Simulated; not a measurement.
# MnFeAuCo, PBE: a self-consistent calculation at fixed positions

Program: an electronic-structure code (development build), plane waves with its own PAW datasets. The cell is a known structure type with other elements put in, at an estimated volume, with no exact symmetry. It was generated, and needn't be a real material.

## Input

Lengths are in Å, energies in eV and positions fractional. Keys for the starting density, mixing and convergence are left out.

```yaml
crystal:
  lattice:
    - [3.84069068, 0.06451775, -0.04807079]
    - [0.01340366, 3.97077621, -0.04776408]
    - [-0.14807611, -0.18483247, 3.97651173]
  atoms:
    - { symbol: Mn, position: [0.026759214, 0.008026643, 0.025123612], spin: 4.14, spin_axis: [-0.9527, -0.30357, -0.01431] }
    - { symbol: Fe, position: [0.981900061, 0.502826656, 0.488045334], spin: 3.68, spin_axis: [-0.7093, 0.59664, -0.3754] }
    - { symbol: Au, position: [0.518148672, 0.997472395, 0.506723208] }
    - { symbol: Co, position: [0.498973868, 0.498160918, 0.004715744], spin: 2.76, spin_axis: [0.24341, 0.90021, -0.36109] }
kpoints:
  mp_grid: { grid: [5, 5, 5], shift: [0.0, 0.5, 0.5] }
magnetization:
  noncollinear: true
  spin_orbit: false
scf:
  occupations: { method: fermi_dirac }
hamiltonian:
  pseudopotentials: { kind: paw }
  xc: pbe
basis:
  ecutwfc: 420
```

## Result

The moments were held by a constraint that the input above leaves out: spin_locking {"lock_directions": true}.

- Free energy: -26653.7125 eV per cell, -6663.4281 eV per atom (its zero depends on the PAW datasets)
- Energy extrapolated to zero smearing: -26653.6313 eV per cell
- Valence electrons: 67
- k-points at the start of the run: 125
- Spin: spinor wavefunctions
- Total spin moment of the cell: about (-5.3, 1.8, -1.6) μB

Electrons near each atom are the smooth valence density's integral over a sphere (radii in Å: Mn 1.40, Fe 1.40, Au 1.40, Co 1.39). The spheres may overlap, only waves up to 11 Å⁻¹ are summed, and the values aren't ionic charges. The spin moments are the program's own, under a smooth weight round each atom that overlaps its neighbours', so an atom can show some of a neighbour's spin and they needn't add up to the total.

| Atom | Electrons | Spin moment (x, y, z), μB |
|---|---|---|
| Mn 1 | 14.23 | -3.25, -1.04, -0.05 |
| Fe 2 | 15.39 | -1.91, 1.58, -1.00 |
| Au 3 | 17.97 | -0.11, 0.01, -0.02 |
| Co 4 | 16.41 | 0.32, 1.25, -0.50 |

Long-wave Fourier components of the smooth valence density, as its integral over the cell times exp(-iG·r), in electrons:

| h k l | d, Å | Re | Im |
|---|---|---|---|
| 0 0 1 | 3.972 | -1.25 | -2.69 |
| 0 1 0 | 3.964 | -1.01 | -0.31 |
| 1 0 0 | 3.836 | -3.52 | 0.99 |
| 0 1 -1 | 2.890 | -2.46 | -1.12 |
| 1 0 -1 | 2.830 | -2.14 | -1.76 |
| 1 1 0 | 2.781 | 0.03 | -1.91 |
| 1 -1 0 | 2.733 | 0.36 | -1.23 |
| 0 1 1 | 2.728 | -2.38 | -0.90 |
| 1 0 1 | 2.694 | -2.75 | -6.48 |
| 1 1 -1 | 2.364 | 38.2 | -0.31 |
| 1 -1 1 | 2.256 | 36.0 | -2.17 |
| 1 -1 -1 | 2.247 | 36.4 | 0.38 |
| 1 1 1 | 2.201 | 34.9 | -2.71 |
| 0 0 2 | 1.986 | 31.7 | -2.22 |
